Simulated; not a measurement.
# Ge2Ru2Gd, PBE: a self-consistent calculation at fixed positions

Program: an electronic-structure code (development build), plane waves with its own PAW datasets. The cell is a known structure type with other elements put in, then strained and with its atoms displaced. It was generated, and needn't be a real material.

## Input

Lengths are in Å, energies in eV and positions fractional. Keys for the starting density, mixing and convergence are left out.

```yaml
crystal:
  lattice:
    - [0.007049, 4.250537, 0.030651]
    - [4.274608, 0.007049, -0.007961]
    - [2.150531, 2.091439, -5.181839]
  atoms:
    - { symbol: Ge, position: [0.361105, 0.362399, 0.255321] }
    - { symbol: Ge, position: [0.637933, 0.629515, 0.75552] }
    - { symbol: Ru, position: [0.741029, 0.249402, 0.507896] }
    - { symbol: Ru, position: [0.257162, 0.765201, 0.496629] }
    - { symbol: Gd, position: [0.998975, 0.008339, 0.998021] }
kpoints:
  mp_grid: { grid: [5, 5, 4], shift: [0.0, 0.5, 0.5] }
magnetization:
  spin_polarized: true
scf:
  occupations: { method: gaussian, width: 0.1204 }
hamiltonian:
  pseudopotentials: { kind: paw }
  xc: pbe
basis:
  ecutwfc: 420
```

## Result

- Free energy: -29682.5296 eV per cell, -5936.5059 eV per atom (its zero depends on the PAW datasets)
- Energy extrapolated to zero smearing: -29682.5172 eV per cell
- Valence electrons: 78
- k-points at the start of the run: 50
- Spin: collinear
- Total spin moment of the cell: about 7.0 μB

Electrons near each atom are the smooth valence density's integral over a sphere (radii in Å: Ge 1.40, Ru 1.40, Gd 1.40). The spheres may overlap, only waves up to 11 Å⁻¹ are summed, and the values aren't ionic charges. The spin moments are the program's own, from other spheres that don't overlap.

| Atom | Electrons | Spin moment, μB |
|---|---|---|
| Ge 1 | 13.38 | -0.01 |
| Ge 2 | 13.34 | -0.01 |
| Ru 3 | 15.21 | -0.01 |
| Ru 4 | 15.22 | -0.01 |
| Gd 5 | 15.59 | 6.97 |

Long-wave Fourier components of the smooth valence density, as its integral over the cell times exp(-iG·r), in electrons:

| h k l | d, Å | Re | Im |
|---|---|---|---|
| 0 0 1 | 5.193 | -12.4 | 0.56 |
| 0 1 1 | 3.958 | -4.15 | -0.34 |
| 1 0 0 | 3.954 | -2.81 | 0.03 |
| 0 1 0 | 3.948 | -0.94 | -1.09 |
| 1 0 1 | 3.914 | -3.90 | 0.76 |
| 1 1 1 | 3.019 | 10.3 | 0.61 |
| 1 -1 0 | 3.009 | 10.4 | -0.83 |
| 1 0 -1 | 2.703 | 24.8 | 0.49 |
| 0 1 2 | 2.695 | 21.1 | -0.75 |
| 0 1 -1 | 2.685 | 21.3 | 0.24 |
| 1 0 2 | 2.665 | 21.2 | -0.47 |
| 1 1 0 | 2.619 | 23.3 | -1.17 |
| 1 -1 -1 | 2.618 | 25.3 | 1.53 |
| 1 1 2 | 2.601 | 28.1 | -1.44 |

This state isn't known to be the ground state.
